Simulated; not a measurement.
# Al2HgSe4, PBE0: a self-consistent calculation at fixed positions

Program: an electronic-structure code (development build), plane waves with its own PAW datasets. The cell is strained, with displaced atoms. It was generated, and needn't be a real material.

## Input

Lengths are in Å, energies in eV and positions fractional. Keys for the starting density, mixing and convergence are left out.

```yaml
crystal:
  lattice:
    - [-0.035437, 5.765209, 0.058936]
    - [5.852555, -0.035437, -0.043839]
    - [2.949802, 2.80944, -5.479263]
  atoms:
    - { symbol: Al, position: [0.753276, 0.248988, 0.512676] }
    - { symbol: Hg, position: [0.00683, 0.004023, 0.995454] }
    - { symbol: Se, position: [0.405746, 0.404087, 0.721608] }
    - { symbol: Se, position: [0.578892, 0.134258, 0.276833] }
    - { symbol: Se, position: [0.876614, 0.865941, 0.717112] }
    - { symbol: Se, position: [0.140467, 0.590761, 0.283881] }
    - { symbol: Al, position: [0.503093, 0.496801, 0.006526] }
kpoints:
  mp_grid: { grid: [2, 2, 2], shift: [0, 0, 0] }
magnetization:
  spin_polarized: false
scf:
  occupations: { method: cold, width: 0.0163 }
hamiltonian:
  pseudopotentials: { kind: paw }
  xc: pbe0
basis:
  ecutwfc: 420
```

## Result

The hybrid ran on the mesh above. Its free energy and density were then corrected to a 4×4×4 mesh, by adding the change that a PBE run showed between the two meshes.

- Free energy: -36777.1970 eV per cell, -5253.8853 eV per atom (its zero depends on the PAW datasets)
- Valence electrons: 90
- k-points at the start of the run: 8
- Spin: not polarised

Electrons near each atom are the smooth valence density's integral over a sphere (radii in Å: Al 1.40, Hg 1.40, Se 1.40). The spheres may overlap, only waves up to 11 Å⁻¹ are summed, and the values aren't ionic charges.

| Atom | Electrons |
|---|---|
| Al 1 | 2.20 |
| Hg 2 | 18.52 |
| Se 3 | 15.12 |
| Se 4 | 15.11 |
| Se 5 | 15.13 |
| Se 6 | 15.11 |
| Al 7 | 2.20 |

Long-wave Fourier components of the smooth valence density, as its integral over the cell times exp(-iG·r), in electrons:

| h k l | d, Å | Re | Im |
|---|---|---|---|
| 0 0 1 | 5.486 | 6.31 | 0.51 |
| 0 1 1 | 5.195 | 11.0 | 1.20 |
| 1 0 0 | 5.146 | 10.2 | -1.28 |
| 0 1 0 | 5.132 | 10.5 | -2.40 |
| 1 0 1 | 5.061 | 9.30 | 0.67 |
| 1 -1 0 | 4.131 | 16.6 | -1.73 |
| 1 1 1 | 4.082 | 15.7 | -1.64 |
| 1 -1 -1 | 3.340 | 14.1 | -45.0 |
| 1 1 0 | 3.281 | 14.3 | 44.0 |
| 1 1 2 | 3.269 | 14.8 | -44.5 |
| 1 -1 1 | 3.261 | 14.7 | 44.0 |
| 0 1 2 | 3.122 | 17.1 | -0.45 |
| 1 0 -1 | 3.116 | 17.3 | -2.30 |
| 0 1 -1 | 3.081 | 17.3 | -0.95 |

This state isn't known to be the ground state.
